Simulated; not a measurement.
# Ga3Au3Sb2, r2SCAN: a self-consistent calculation at fixed positions

Program: an electronic-structure code (development build), plane waves with its own PAW datasets. The cell is a known structure type with other elements put in, then strained and with its atoms displaced. It was generated, and needn't be a real material.

## Input

Lengths are in Å, energies in eV and positions fractional. Keys for the starting density, mixing and convergence are left out.

```yaml
crystal:
  lattice:
    - [2.819456, 4.803159, 0.0628]
    - [-2.791446, 4.786987, 0.063611]
    - [-2.801692, 1.672168, 6.209331]
  atoms:
    - { symbol: Ga, position: [0.502986, 0.995463, 0.499777] }
    - { symbol: Ga, position: [0.074916, 0.842297, 0.244369] }
    - { symbol: Ga, position: [0.921277, 0.160217, 0.756811] }
    - { symbol: Au, position: [0.495121, 0.503879, 0.999947] }
    - { symbol: Au, position: [0.998268, 0.50372, 0.999693] }
    - { symbol: Au, position: [0.502814, 0.992217, 0.998241] }
    - { symbol: Sb, position: [0.247809, 0.505758, 0.741623] }
    - { symbol: Sb, position: [0.750381, 0.497854, 0.254451] }
kpoints:
  mp_grid: { grid: [4, 4, 3], shift: [0.0, 0.0, 0.5] }
magnetization:
  spin_polarized: false
scf:
  occupations: { method: fermi_dirac }
  lower_state_search: "off"
hamiltonian:
  pseudopotentials: { kind: paw }
  xc: r2scan
basis:
  ecutwfc: 500
```

## Result

- Free energy: -63849.9094 eV per cell, -7981.2387 eV per atom (its zero depends on the PAW datasets)
- Energy extrapolated to zero smearing: -63849.8929 eV per cell
- Valence electrons: 126
- k-points at the start of the run: 26
- Spin: not polarised

Electrons near each atom are the smooth valence density's integral over a sphere (radii in Å: Ga 1.40, Au 1.40, Sb 1.40). The spheres may overlap, only waves up to 11 Å⁻¹ are summed, and the values aren't ionic charges.

| Atom | Electrons |
|---|---|
| Ga 1 | 11.56 |
| Ga 2 | 11.71 |
| Ga 3 | 11.71 |
| Au 4 | 18.50 |
| Au 5 | 18.56 |
| Au 6 | 18.60 |
| Sb 7 | 14.00 |
| Sb 8 | 14.14 |

Long-wave Fourier components of the smooth valence density, as its integral over the cell times exp(-iG·r), in electrons:

| h k l | d, Å | Re | Im |
|---|---|---|---|
| 0 0 1 | 6.186 | 38.5 | 0.19 |
| 1 0 0 | 4.712 | -6.74 | 0.41 |
| 0 1 1 | 4.690 | -7.12 | 1.08 |
| 1 1 0 | 4.612 | -6.81 | -0.22 |
| 1 1 1 | 4.306 | -15.6 | -0.40 |
| 1 0 -1 | 4.279 | -16.1 | 0.21 |
| 0 1 0 | 4.261 | -15.2 | 1.89 |
| 1 0 1 | 3.376 | 7.91 | -0.03 |
| 0 1 2 | 3.369 | 7.01 | 2.17 |
| 1 1 -1 | 3.291 | 7.18 | -0.33 |
| 0 0 2 | 3.093 | 8.81 | 0.02 |
| 1 1 2 | 2.973 | -34.3 | -0.47 |
| 1 0 -2 | 2.930 | -34.1 | 0.07 |
| 0 1 -1 | 2.924 | -33.8 | 0.81 |

This state isn't known to be the ground state.
